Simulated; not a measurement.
# F6CaPb, r2SCAN: a self-consistent calculation at fixed positions

Program: an electronic-structure code (development build), plane waves with its own PAW datasets. The cell matches entry 1537423 of the Crystallography Open Database, at 1.012 times its volume per atom.

## Input

Lengths are in Å, energies in eV and positions fractional. Keys for the starting density, mixing and convergence are left out.

```yaml
crystal:
  lattice:
    - [0.0, 4.25492, 4.25492]
    - [4.25492, 0.0, 4.25492]
    - [4.25492, 4.25492, 0.0]
  atoms:
    - { symbol: F, position: [0.75, 0.25, 0.25] }
    - { symbol: F, position: [0.25, 0.75, 0.25] }
    - { symbol: F, position: [0.25, 0.75, 0.75] }
    - { symbol: F, position: [0.75, 0.25, 0.75] }
    - { symbol: F, position: [0.25, 0.25, 0.75] }
    - { symbol: F, position: [0.75, 0.75, 0.25] }
    - { symbol: Ca, position: [0.5, 0.5, 0.5] }
    - { symbol: Pb, position: [0.0, 0.0, 0.0] }
kpoints:
  mp_grid: { grid: [4, 4, 4], shift: [0.0, 0.0, 0.0] }
magnetization:
  spin_polarized: false
scf:
  occupations: { method: gaussian, width: 0.0801 }
  lower_state_search: "off"
hamiltonian:
  pseudopotentials: { kind: paw }
  xc: r2scan
basis:
  ecutwfc: 500
```

## Result

- Free energy: -18606.4033 eV per cell, -2325.8004 eV per atom (its zero depends on the PAW datasets)
- Energy extrapolated to zero smearing: -18606.4033 eV per cell
- Valence electrons: 66
- k-points at the start of the run: 8
- Spin: not polarised

Electrons near each atom are the smooth valence density's integral over a sphere (radii in Å: F 0.96, Ca 1.40, Pb 1.40). The spheres may overlap, only waves up to 11 Å⁻¹ are summed, and the values aren't ionic charges.

| Atom | Electrons |
|---|---|
| F 1 | 6.72 |
| F 2 | 6.72 |
| F 3 | 6.72 |
| F 4 | 6.72 |
| F 5 | 6.72 |
| F 6 | 6.72 |
| Ca 7 | 8.87 |
| Pb 8 | 11.92 |

Long-wave Fourier components of the smooth valence density, as its integral over the cell times exp(-iG·r), in electrons:

| h k l | d, Å | Re | Im |
|---|---|---|---|
| 0 0 1 | 4.913 | 2.75 | 0.00 |
| 0 1 0 | 4.913 | 2.75 | 0.00 |
| 1 0 0 | 4.913 | 2.75 | 0.00 |
| 1 1 1 | 4.913 | 2.75 | 0.00 |
| 0 1 1 | 4.255 | 29.1 | 0.00 |
| 1 0 1 | 4.255 | 29.1 | 0.00 |
| 1 1 0 | 4.255 | 29.1 | 0.00 |
| 0 1 -1 | 3.009 | 1.96 | 0.00 |
| 1 0 -1 | 3.009 | 1.96 | 0.00 |
| 1 1 2 | 3.009 | 1.96 | 0.00 |
| 1 2 1 | 3.009 | 1.96 | 0.00 |
| 1 -1 0 | 3.009 | 1.96 | 0.00 |
| 2 1 1 | 3.009 | 1.96 | 0.00 |
| 1 1 -1 | 2.566 | 1.38 | 0.00 |

This state isn't known to be the ground state.
